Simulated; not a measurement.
# Co2V4O12, PBE +U: a self-consistent calculation at fixed positions

Program: an electronic-structure code (development build), plane waves with its own PAW datasets. The cell matches entry 2002322 of the Crystallography Open Database, at 1.004 times its volume per atom.

## Input

Lengths are in Å, energies in eV and positions fractional. Keys for the starting density, mixing and convergence are left out.

```yaml
crystal:
  lattice:
    - [4.63431289, 1.75639257, 0.0]
    - [4.63431289, -1.75639257, 0.0]
    - [4.87427978, 0.0, -12.342473]
  atoms:
    - { symbol: Co, position: [0.0, 0.0, 0.0], spin: 3.0 }
    - { symbol: Co, position: [0.0, 0.0, 0.5], spin: -3.0 }
    - { symbol: V, position: [0.8148, 0.7978, 0.3277], spin: 2.0 }
    - { symbol: V, position: [0.8148, 0.7978, 0.8277], spin: -2.0 }
    - { symbol: V, position: [0.2022, 0.1852, 0.1723], spin: 2.0 }
    - { symbol: V, position: [0.2022, 0.1852, 0.6723], spin: -2.0 }
    - { symbol: O, position: [0.673, 0.635, 0.445] }
    - { symbol: O, position: [0.673, 0.635, 0.945] }
    - { symbol: O, position: [0.365, 0.327, 0.055] }
    - { symbol: O, position: [0.365, 0.327, 0.555] }
    - { symbol: O, position: [0.978, 0.952, 0.3615] }
    - { symbol: O, position: [0.978, 0.952, 0.8615] }
    - { symbol: O, position: [0.048, 0.022, 0.1385] }
    - { symbol: O, position: [0.048, 0.022, 0.6385] }
    - { symbol: O, position: [0.708, 0.676, 0.218] }
    - { symbol: O, position: [0.708, 0.676, 0.718] }
    - { symbol: O, position: [0.324, 0.292, 0.282] }
    - { symbol: O, position: [0.324, 0.292, 0.782] }
kpoints:
  mp_grid: { grid: [6, 6, 2], shift: [0.0, 0.0, 0.5] }
magnetization:
  spin_polarized: true
scf:
  occupations: { method: gaussian, width: 0.1018 }
hamiltonian:
  pseudopotentials: { kind: paw }
  xc: pbe
  hubbard:
    projectors: all-electron-ortho-atomic
    sites:
      - { species: Co, l: d, u_eff: 5.92 }
      - { species: V, l: d, u_eff: 2.36 }
basis:
  ecutwfc: 420
```

## Result

- Free energy: -28704.1559 eV per cell, -1594.6753 eV per atom (its zero depends on the PAW datasets)
- Energy extrapolated to zero smearing: -28704.1559 eV per cell
- Valence electrons: 158
- k-points at the start of the run: 36
- Spin: collinear
- Total spin moment of the cell: about 0.0 μB

Electrons near each atom are the smooth valence density's integral over a sphere (radii in Å: Co 1.39, V 1.40, O 0.95). The spheres may overlap, only waves up to 11 Å⁻¹ are summed, and the values aren't ionic charges. The spin moments are the program's own, from other spheres that don't overlap.

| Atom | Electrons | Spin moment, μB |
|---|---|---|
| Co 1 | 16.27 | 2.57 |
| Co 2 | 16.27 | -2.57 |
| V 3 | 14.31 | -0.05 |
| V 4 | 14.31 | 0.05 |
| V 5 | 14.31 | 0.05 |
| V 6 | 14.31 | -0.05 |
| O 7 | 5.72 | -0.01 |
| O 8 | 5.72 | 0.01 |
| O 9 | 5.72 | 0.01 |
| O 10 | 5.72 | -0.01 |
| O 11 | 5.73 | -0.01 |
| O 12 | 5.73 | 0.01 |
| O 13 | 5.73 | 0.01 |
| O 14 | 5.73 | -0.01 |
| O 15 | 5.79 | 0.00 |
| O 16 | 5.79 | 0.00 |
| O 17 | 5.79 | 0.00 |
| O 18 | 5.79 | 0.00 |

Long-wave Fourier components of the smooth valence density, as its integral over the cell times exp(-iG·r), in electrons:

| h k l | d, Å | Re | Im |
|---|---|---|---|
| 0 0 2 | 6.171 | -1.53 | 0.00 |
| 1 1 2 | 4.366 | 27.5 | 0.00 |
| 1 1 0 | 4.310 | -5.88 | 0.00 |
| 0 1 0 | 3.253 | 38.4 | 0.16 |
| 1 0 0 | 3.253 | 38.4 | -0.16 |
| 1 1 4 | 3.107 | 56.4 | 0.00 |
| 0 0 4 | 3.086 | 11.4 | 0.00 |
| 1 0 2 | 3.058 | -18.6 | 3.07 |
| 0 1 2 | 3.058 | -18.6 | -3.07 |
| 1 1 -2 | 3.047 | 62.8 | 0.00 |
| 0 1 -2 | 2.726 | 43.1 | 1.16 |
| 1 0 -2 | 2.726 | 43.1 | -1.16 |
| 1 0 4 | 2.412 | 1.98 | 3.04 |
| 0 1 4 | 2.412 | 1.98 | -3.04 |

This state isn't known to be the ground state.
